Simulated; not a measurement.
# P2B2Y, PBE: a self-consistent calculation at fixed positions

Program: an electronic-structure code (development build), plane waves with its own PAW datasets. The cell is a known structure type with other elements put in, at an estimated volume. It was generated, and needn't be a real material.

## Input

Lengths are in Å, energies in eV and positions fractional. Keys for the starting density, mixing and convergence are left out.

```yaml
crystal:
  lattice:
    - [0.0, 3.778089, 0.0]
    - [3.778089, 0.0, 0.0]
    - [1.889044, 1.889044, -4.568168]
  atoms:
    - { symbol: P, position: [0.375, 0.375, 0.25] }
    - { symbol: P, position: [0.625, 0.625, 0.75] }
    - { symbol: B, position: [0.75, 0.25, 0.5] }
    - { symbol: B, position: [0.25, 0.75, 0.5] }
    - { symbol: "Y", position: [0.0, 0.0, 0.0] }
kpoints:
  mp_grid: { grid: [5, 5, 4], shift: [0.5, 0.5, 0.5] }
magnetization:
  spin_polarized: false
scf:
  occupations: { method: gaussian, width: 0.1679 }
  lower_state_search: "off"
hamiltonian:
  pseudopotentials: { kind: paw }
  xc: pbe
basis:
  ecutwfc: 420
```

## Result

- Free energy: -5670.1476 eV per cell, -1134.0295 eV per atom (its zero depends on the PAW datasets)
- Energy extrapolated to zero smearing: -5670.1340 eV per cell
- Valence electrons: 27
- k-points at the start of the run: 30
- Spin: not polarised

Electrons near each atom are the smooth valence density's integral over a sphere (radii in Å: P 1.39, B 1.15, Y 1.40). The spheres may overlap, only waves up to 11 Å⁻¹ are summed, and the values aren't ionic charges.

| Atom | Electrons |
|---|---|
| P 1 | 5.00 |
| P 2 | 5.00 |
| B 3 | 2.67 |
| B 4 | 2.67 |
| Y 5 | 9.03 |

Long-wave Fourier components of the smooth valence density, as its integral over the cell times exp(-iG·r), in electrons:

| h k l | d, Å | Re | Im |
|---|---|---|---|
| 0 0 1 | 4.568 | 3.43 | 0.00 |
| 0 1 0 | 3.491 | 2.86 | 0.00 |
| 0 1 1 | 3.491 | 2.88 | 0.00 |
| 1 0 0 | 3.491 | 2.86 | 0.00 |
| 1 0 1 | 3.491 | 2.88 | 0.00 |
| 1 1 1 | 2.671 | 4.97 | 0.00 |
| 1 -1 0 | 2.671 | 4.96 | 0.00 |
| 0 1 2 | 2.371 | 5.01 | 0.00 |
| 0 1 -1 | 2.371 | 5.02 | 0.00 |
| 1 0 2 | 2.371 | 5.01 | 0.00 |
| 1 0 -1 | 2.371 | 5.02 | 0.00 |
| 1 1 2 | 2.306 | 5.12 | 0.00 |
| 1 1 0 | 2.306 | 5.12 | 0.00 |
| 1 -1 1 | 2.306 | 5.13 | 0.00 |

This state isn't known to be the ground state.
